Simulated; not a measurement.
# Ag2Te4Ga2, PBE: a self-consistent calculation at fixed positions

Program: an electronic-structure code (development build), plane waves with its own PAW datasets. The cell is strained, with displaced atoms. It was generated, and needn't be a real material.

## Input

Lengths are in Å, energies in eV and positions fractional. Keys for the starting density, mixing and convergence are left out.

```yaml
crystal:
  lattice:
    - [-0.050605, 6.156881, 0.00414]
    - [6.274319, -0.050605, 0.048374]
    - [3.065929, 3.049207, -5.510416]
  atoms:
    - { symbol: Ag, position: [0.004738, 0.98976, 0.004156] }
    - { symbol: Ag, position: [0.754918, 0.248622, 0.494202] }
    - { symbol: Te, position: [0.381278, 0.390305, 0.746813] }
    - { symbol: Te, position: [0.606375, 0.126723, 0.253212] }
    - { symbol: Te, position: [0.871892, 0.870136, 0.744321] }
    - { symbol: Te, position: [0.144029, 0.620593, 0.245713] }
    - { symbol: Ga, position: [0.50144, 0.501562, 0.995131] }
    - { symbol: Ga, position: [0.242423, 0.760045, 0.498857] }
kpoints:
  mp_grid: { grid: [4, 4, 3], shift: [0.5, 0.0, 0.0] }
magnetization:
  spin_polarized: false
scf:
  occupations: { method: fermi_dirac }
  lower_state_search: "off"
hamiltonian:
  pseudopotentials: { kind: paw }
  xc: pbe
basis:
  ecutwfc: 420
```

## Result

- Free energy: -50668.0532 eV per cell, -6333.5066 eV per atom (its zero depends on the PAW datasets)
- Energy extrapolated to zero smearing: -50668.0529 eV per cell
- Valence electrons: 128
- k-points at the start of the run: 24
- Spin: not polarised

Electrons near each atom are the smooth valence density's integral over a sphere (radii in Å: Ag 1.40, Te 1.40, Ga 1.40). The spheres may overlap, only waves up to 11 Å⁻¹ are summed, and the values aren't ionic charges.

| Atom | Electrons |
|---|---|
| Ag 1 | 18.21 |
| Ag 2 | 18.29 |
| Te 3 | 14.28 |
| Te 4 | 14.30 |
| Te 5 | 14.32 |
| Te 6 | 14.32 |
| Ga 7 | 12.28 |
| Ga 8 | 12.21 |

Long-wave Fourier components of the smooth valence density, as the integral over the cell of the density times exp(-iG·r), in electrons:

| h k l | d, Å | Re | Im |
|---|---|---|---|
| 0 0 1 | 5.536 | -0.64 | -0.78 |
| 0 1 0 | 5.496 | 4.59 | -3.25 |
| 0 1 1 | 5.421 | 1.72 | 5.11 |
| 1 0 0 | 5.384 | 3.52 | 3.21 |
| 1 0 1 | 5.377 | 2.25 | -5.37 |
| 1 -1 0 | 4.430 | 0.23 | -1.23 |
| 1 1 1 | 4.359 | 0.07 | 0.74 |
| 1 -1 1 | 3.476 | 46.2 | 41.8 |
| 1 1 0 | 3.445 | 47.8 | 41.6 |
| 1 -1 -1 | 3.442 | 46.5 | -42.9 |
| 1 1 2 | 3.404 | 47.3 | -40.6 |
| 0 1 -1 | 3.204 | 4.33 | 6.27 |
| 1 0 -1 | 3.168 | 4.87 | -5.21 |
| 1 0 2 | 3.163 | 5.48 | 2.69 |

This state isn't known to be the ground state.
